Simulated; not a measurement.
# Cs2TeBr6, r2SCAN: a self-consistent calculation at fixed positions

Program: an electronic-structure code (development build), plane waves with its own PAW datasets. The cell is strained, with displaced atoms. It was generated, and needn't be a real material.

## Input

Lengths are in Å, energies in eV and positions fractional. Keys for the starting density, mixing and convergence are left out.

```yaml
crystal:
  lattice:
    - [0.128866, 5.476698, 5.461917]
    - [5.665916, 0.14711, 5.443672]
    - [5.656154, 5.448692, 0.156872]
  atoms:
    - { symbol: Cs, position: [0.259744, 0.268196, 0.252727] }
    - { symbol: Cs, position: [0.764219, 0.751092, 0.740387] }
    - { symbol: Te, position: [0.987787, 0.012574, 0.997543] }
    - { symbol: Br, position: [0.780075, 0.254764, 0.207014] }
    - { symbol: Br, position: [0.200343, 0.795605, 0.246872] }
    - { symbol: Br, position: [0.232975, 0.74939, 0.808227] }
    - { symbol: Br, position: [0.740832, 0.223266, 0.779074] }
    - { symbol: Br, position: [0.213883, 0.245059, 0.771082] }
    - { symbol: Br, position: [0.756861, 0.782926, 0.238632] }
kpoints:
  mp_grid: { grid: [3, 3, 3], shift: [0.5, 0.5, 0.5] }
magnetization:
  spin_polarized: false
scf:
  occupations: { method: fermi_dirac }
  lower_state_search: "off"
hamiltonian:
  pseudopotentials: { kind: paw }
  xc: r2scan
basis:
  ecutwfc: 500
```

## Result

- Free energy: -35133.2107 eV per cell, -3903.6901 eV per atom (its zero depends on the PAW datasets)
- Energy extrapolated to zero smearing: -35133.2107 eV per cell
- Valence electrons: 76
- k-points at the start of the run: 14
- Spin: not polarised

Electrons near each atom are the smooth valence density's integral over a sphere (radii in Å: Cs 1.40, Te 1.40, Br 1.40). The spheres may overlap, only waves up to 11 Å⁻¹ are summed, and the values aren't ionic charges.

| Atom | Electrons |
|---|---|
| Cs 1 | 6.68 |
| Cs 2 | 6.68 |
| Te 3 | 14.24 |
| Br 4 | 6.17 |
| Br 5 | 6.19 |
| Br 6 | 6.17 |
| Br 7 | 6.17 |
| Br 8 | 6.21 |
| Br 9 | 6.20 |

Long-wave Fourier components of the smooth valence density, as the integral over the cell of the density times exp(-iG·r), in electrons:

| h k l | d, Å | Re | Im |
|---|---|---|---|
| 1 1 1 | 6.461 | 18.3 | -0.17 |
| 1 0 0 | 6.265 | 18.4 | 1.38 |
| 0 1 0 | 6.230 | 16.6 | -1.29 |
| 0 0 1 | 6.215 | 18.9 | -0.12 |
| 0 1 1 | 5.594 | 11.9 | -2.53 |
| 1 0 1 | 5.386 | 11.6 | 0.48 |
| 1 1 0 | 5.371 | 11.7 | 2.35 |
| 1 2 1 | 3.923 | 11.7 | -0.53 |
| 1 1 2 | 3.922 | 12.6 | 0.44 |
| 2 1 1 | 3.866 | 11.9 | -4.26 |
| 1 -1 0 | 3.840 | 12.1 | 1.40 |
| 1 0 -1 | 3.827 | 12.3 | 0.94 |
| 0 1 -1 | 3.744 | 11.5 | -1.18 |
| 1 2 2 | 3.403 | 6.12 | 0.12 |

This state isn't known to be the ground state.
